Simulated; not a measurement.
# Se8Re4, PBE: a self-consistent calculation at fixed positions

Program: an electronic-structure code (development build), plane waves with its own PAW datasets. The cell is strained, with displaced atoms. It was generated, and needn't be a real material.

## Input

Lengths are in Å, energies in eV and positions fractional. Keys for the starting density, mixing and convergence are left out.

```yaml
crystal:
  lattice:
    - [6.752267, -0.023983, 0.08823]
    - [-1.73119, 6.410966, -0.026247]
    - [-0.126207, -3.435295, 5.712174]
  atoms:
    - { symbol: Se, position: [0.703562, 0.490086, 0.117376] }
    - { symbol: Se, position: [0.300415, 0.509913, 0.882174] }
    - { symbol: Se, position: [0.234792, 0.490929, 0.34468] }
    - { symbol: Se, position: [0.773373, 0.500022, 0.633125] }
    - { symbol: Re, position: [0.495112, 0.307868, 0.306842] }
    - { symbol: Re, position: [0.495711, 0.703068, 0.689531] }
    - { symbol: Se, position: [0.220685, 0.992704, 0.365947] }
    - { symbol: Se, position: [0.772015, 0.007182, 0.633373] }
    - { symbol: Re, position: [0.493949, 0.74261, 0.298597] }
    - { symbol: Re, position: [0.499322, 0.24344, 0.693708] }
    - { symbol: Se, position: [0.699064, 0.971985, 0.111435] }
    - { symbol: Se, position: [0.30241, 0.034415, 0.889555] }
kpoints:
  mp_grid: { grid: [3, 4, 3], shift: [0.0, 0.5, 0.5] }
magnetization:
  spin_polarized: false
scf:
  occupations: { method: fermi_dirac }
  lower_state_search: "off"
hamiltonian:
  pseudopotentials: { kind: paw }
  xc: pbe
basis:
  ecutwfc: 420
```

## Result

- Free energy: -87227.0435 eV per cell, -7268.9203 eV per atom (its zero depends on the PAW datasets)
- Energy extrapolated to zero smearing: -87227.0324 eV per cell
- Valence electrons: 188
- k-points at the start of the run: 18
- Spin: not polarised

Electrons near each atom are the smooth valence density's integral over a sphere (radii in Å: Se 1.40, Re 1.40). The spheres may overlap, only waves up to 11 Å⁻¹ are summed, and the values aren't ionic charges.

| Atom | Electrons |
|---|---|
| Se 1 | 15.41 |
| Se 2 | 15.42 |
| Se 3 | 15.68 |
| Se 4 | 15.37 |
| Re 5 | 14.11 |
| Re 6 | 14.01 |
| Se 7 | 15.15 |
| Se 8 | 15.16 |
| Re 9 | 14.16 |
| Re 10 | 14.03 |
| Se 11 | 15.11 |
| Se 12 | 15.21 |

Long-wave Fourier components of the smooth valence density, as its integral over the cell times exp(-iG·r), in electrons:

| h k l | d, Å | Re | Im |
|---|---|---|---|
| 1 0 0 | 6.425 | -61.6 | -1.13 |
| 0 0 1 | 5.711 | -10.7 | -1.59 |
| 0 1 -1 | 5.684 | -2.31 | -2.59 |
| 0 1 0 | 5.487 | -8.47 | -1.06 |
| 1 -1 0 | 5.001 | 11.1 | 0.58 |
| 1 0 -1 | 4.664 | 5.68 | -0.99 |
| 1 -1 1 | 4.631 | 1.25 | -1.54 |
| 1 1 -1 | 3.962 | -4.72 | 2.84 |
| 1 0 1 | 3.959 | -8.80 | -1.05 |
| 1 1 0 | 3.654 | 4.74 | 0.29 |
| 0 1 -2 | 3.333 | 6.18 | -0.14 |
| 1 -1 -1 | 3.250 | -2.39 | 3.26 |
| 2 -1 0 | 3.241 | -6.01 | -4.00 |
| 1 -2 1 | 3.229 | -9.31 | 0.98 |

This state isn't known to be the ground state.
